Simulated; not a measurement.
# Ru2PrGe2CoPt2Si, r2SCAN: a self-consistent calculation at fixed positions

Program: an electronic-structure code (development build), plane waves with its own PAW datasets. The cell is a stack of two films. It was generated, and needn't be a real material.

## Input

Lengths are in Å, energies in eV and positions fractional. Keys for the starting density, mixing and convergence are left out.

```yaml
crystal:
  lattice:
    - [4.023941, -0.033283, -0.032385]
    - [0.033283, -4.029427, -0.00939]
    - [-0.079441, 0.023033, 10.155367]
  atoms:
    - { symbol: Ru, position: [0.704118, 0.960677, 0.089102] }
    - { symbol: Ru, position: [0.191682, 0.415523, 0.071609] }
    - { symbol: Pr, position: [0.690305, 0.503968, 0.342058] }
    - { symbol: Ge, position: [0.176815, 0.99679, 0.476523] }
    - { symbol: Ge, position: [0.20712, 0.985667, 0.208435] }
    - { symbol: Co, position: [0.063476, 0.573551, 0.845174] }
    - { symbol: Pt, position: [0.013472, 0.984691, 0.673772] }
    - { symbol: Pt, position: [0.554053, 0.538433, 0.69958] }
    - { symbol: Si, position: [0.537309, 0.970532, 0.853726] }
kpoints:
  mp_grid: { grid: [5, 5, 2], shift: [0.5, 0.5, 0.5] }
magnetization:
  spin_polarized: false
scf:
  occupations: { method: fermi_dirac }
  lower_state_search: standard
hamiltonian:
  pseudopotentials: { kind: paw }
  xc: r2scan
basis:
  ecutwfc: 500
```

## Result

- Free energy: -58177.0512 eV per cell, -6464.1168 eV per atom (its zero depends on the PAW datasets)
- Energy extrapolated to zero smearing: -58176.7669 eV per cell
- Valence electrons: 130
- k-points at the start of the run: 25
- Spin: not polarised

Electrons near each atom are the smooth valence density's integral over a sphere (radii in Å: Ru 1.40, Pr 1.40, Ge 1.40, Co 1.39, Pt 1.40, Si 1.40). The spheres may overlap, only waves up to 11 Å⁻¹ are summed, and the values aren't ionic charges.

| Atom | Electrons |
|---|---|
| Ru 1 | 15.29 |
| Ru 2 | 15.20 |
| Pr 3 | 10.41 |
| Ge 4 | 13.37 |
| Ge 5 | 13.70 |
| Co 6 | 16.79 |
| Pt 7 | 17.31 |
| Pt 8 | 17.10 |
| Si 9 | 3.46 |

Long-wave Fourier components of the smooth valence density, as its integral over the cell times exp(-iG·r), in electrons:

| h k l | d, Å | Re | Im |
|---|---|---|---|
| 0 0 1 | 10.154 | 8.54 | 8.33 |
| 0 0 2 | 5.077 | -15.5 | -20.9 |
| 0 1 0 | 4.029 | 5.23 | 9.55 |
| 1 0 0 | 4.023 | 17.9 | -14.9 |
| 1 0 -1 | 3.761 | 5.99 | -8.50 |
| 0 1 -1 | 3.751 | -2.08 | 16.2 |
| 0 1 1 | 3.739 | -20.8 | -17.8 |
| 1 0 1 | 3.720 | -1.25 | 7.11 |
| 0 0 3 | 3.385 | -1.75 | -24.2 |
| 1 0 -2 | 3.178 | 1.97 | -9.52 |
| 0 1 -2 | 3.163 | 13.3 | 14.1 |
| 0 1 2 | 3.149 | 3.90 | -29.6 |
| 1 0 2 | 3.129 | 1.86 | 0.01 |
| 1 1 0 | 2.871 | 7.68 | -4.55 |

This state isn't known to be the ground state.
